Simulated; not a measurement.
# RhMn3N, r2SCAN: a self-consistent calculation at fixed positions

Program: an electronic-structure code (development build), plane waves with its own PAW datasets. The cell matches entry 1009048 of the Crystallography Open Database, at 0.998 times its volume per atom.

## Input

Lengths are in Å, energies in eV and positions fractional. Keys for the starting density, mixing and convergence are left out.

```yaml
crystal:
  lattice:
    - [3.93575351, 0.0, 0.0]
    - [0.0, 3.93575351, 0.0]
    - [0.0, 0.0, 3.93575351]
  atoms:
    - { symbol: Rh, position: [0.0, 0.0, 0.0], spin: 1.0 }
    - { symbol: Mn, position: [0.0, 0.5, 0.5], spin: -4.5 }
    - { symbol: Mn, position: [0.5, 0.0, 0.5], spin: 4.5 }
    - { symbol: Mn, position: [0.5, 0.5, 0.0], spin: -4.5 }
    - { symbol: "N", position: [0.5, 0.5, 0.5], spin: 0.0 }
kpoints:
  mp_grid: { grid: [5, 5, 5], shift: [0.5, 0.5, 0.5] }
magnetization:
  spin_polarized: true
scf:
  occupations: { method: fermi_dirac }
hamiltonian:
  pseudopotentials: { kind: paw }
  xc: r2scan
basis:
  ecutwfc: 500
```

## Result

- Free energy: -18514.5291 eV per cell, -3702.9058 eV per atom (its zero depends on the PAW datasets)
- Energy extrapolated to zero smearing: -18514.4829 eV per cell
- Valence electrons: 67
- k-points at the start of the run: 18
- Spin: collinear
- Total spin moment of the cell: about -3.9 μB

Electrons near each atom are the smooth valence density's integral over a sphere (radii in Å: Rh 1.40, Mn 1.40, N 1.02). The spheres may overlap, only waves up to 11 Å⁻¹ are summed, and the values aren't ionic charges. The spin moments are the program's own, from other spheres that don't overlap.

| Atom | Electrons | Spin moment, μB |
|---|---|---|
| Rh 1 | 16.31 | -0.30 |
| Mn 2 | 14.78 | -3.17 |
| Mn 3 | 14.77 | 3.17 |
| Mn 4 | 14.78 | -3.17 |
| N 5 | 5.23 | 0.01 |

Long-wave Fourier components of the smooth valence density, as its integral over the cell times exp(-iG·r), in electrons:

| h k l | d, Å | Re | Im |
|---|---|---|---|
| 0 0 1 | 3.936 | -2.89 | 0.00 |
| 0 1 0 | 3.936 | -2.92 | 0.00 |
| 1 0 0 | 3.936 | -2.89 | 0.00 |
| 0 1 1 | 2.783 | 3.35 | 0.00 |
| 0 1 -1 | 2.783 | 3.35 | 0.00 |
| 1 0 1 | 2.783 | 3.33 | 0.00 |
| 1 0 -1 | 2.783 | 3.33 | 0.00 |
| 1 1 0 | 2.783 | 3.35 | 0.00 |
| 1 -1 0 | 2.783 | 3.35 | 0.00 |
| 1 1 1 | 2.272 | 30.7 | 0.00 |
| 1 1 -1 | 2.272 | 30.7 | 0.00 |
| 1 -1 1 | 2.272 | 30.7 | 0.00 |
| 1 -1 -1 | 2.272 | 30.7 | 0.00 |
| 0 0 2 | 1.968 | 30.7 | 0.00 |

This state isn't known to be the ground state.
